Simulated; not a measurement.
# NiAg2O2Al2Sb2, a composed functional: a self-consistent calculation at fixed positions

Program: an electronic-structure code (development build), plane waves with its own PAW datasets. The cell is a stack of two films. It was generated, and needn't be a real material.

## Input

Lengths are in Å, energies in eV and positions fractional. Keys for the starting density, mixing and convergence are left out.

```yaml
crystal:
  lattice:
    - [9.18176, 0.004933, 0.017026]
    - [0.001679, 3.054806, 0.023159]
    - [0.012125, 0.048508, 6.432267]
  atoms:
    - { symbol: Ni, position: [0.401981, 0.297442, 0.113598] }
    - { symbol: Ag, position: [0.083862, 0.802905, 0.309818] }
    - { symbol: Ag, position: [0.787131, 0.308703, 0.254125] }
    - { symbol: O, position: [0.542352, 0.782278, 0.197267] }
    - { symbol: O, position: [0.257287, 0.79541, 0.030086] }
    - { symbol: Al, position: [0.408695, 0.956673, 0.785127] }
    - { symbol: Al, position: [0.183019, 0.470559, 0.54736] }
    - { symbol: Sb, position: [0.913042, 0.468488, 0.795803] }
    - { symbol: Sb, position: [0.676123, 0.965802, 0.544854] }
kpoints:
  mp_grid: { grid: [2, 6, 3], shift: [0.5, 0.5, 0.5] }
magnetization:
  spin_polarized: false
scf:
  occupations: { method: fermi_dirac }
  lower_state_search: "off"
hamiltonian:
  pseudopotentials: { kind: paw }
  xc: { exchange: r2scan, correlation: pbesol }
basis:
  ecutwfc: 500
```

## Result

- Free energy: -36309.6623 eV per cell, -4034.4069 eV per atom (its zero depends on the PAW datasets)
- Energy extrapolated to zero smearing: -36309.6251 eV per cell
- Valence electrons: 104
- k-points at the start of the run: 18
- Spin: not polarised

Electrons near each atom are the smooth valence density's integral over a sphere (radii in Å: Ni 1.38, Ag 1.40, O 0.95, Al 1.40, Sb 1.40). The spheres may overlap, only waves up to 11 Å⁻¹ are summed, and the values aren't ionic charges.

| Atom | Electrons |
|---|---|
| Ni 1 | 17.56 |
| Ag 2 | 18.23 |
| Ag 3 | 18.14 |
| O 4 | 5.52 |
| O 5 | 5.56 |
| Al 6 | 1.88 |
| Al 7 | 2.49 |
| Sb 8 | 13.01 |
| Sb 9 | 13.18 |

Long-wave Fourier components of the smooth valence density, as its integral over the cell times exp(-iG·r), in electrons:

| h k l | d, Å | Re | Im |
|---|---|---|---|
| 1 0 0 | 9.182 | 4.35 | 10.3 |
| 0 0 1 | 6.432 | 2.98 | -31.8 |
| 1 0 1 | 5.277 | -15.3 | -12.7 |
| 1 0 -1 | 5.259 | -4.81 | -20.8 |
| 2 0 0 | 4.591 | -3.80 | 7.20 |
| 2 0 1 | 3.743 | 0.34 | 28.9 |
| 2 0 -1 | 3.730 | 11.4 | 23.1 |
| 0 0 2 | 3.216 | -20.0 | -8.51 |
| 3 0 0 | 3.061 | 0.55 | -21.0 |
| 0 1 0 | 3.054 | -2.38 | -3.96 |
| 1 0 2 | 3.039 | -21.9 | 16.3 |
| 1 0 -2 | 3.031 | -15.1 | -38.9 |
| 1 1 0 | 2.899 | 5.30 | 9.34 |
| 1 -1 0 | 2.897 | -18.7 | -12.9 |

This state isn't known to be the ground state.
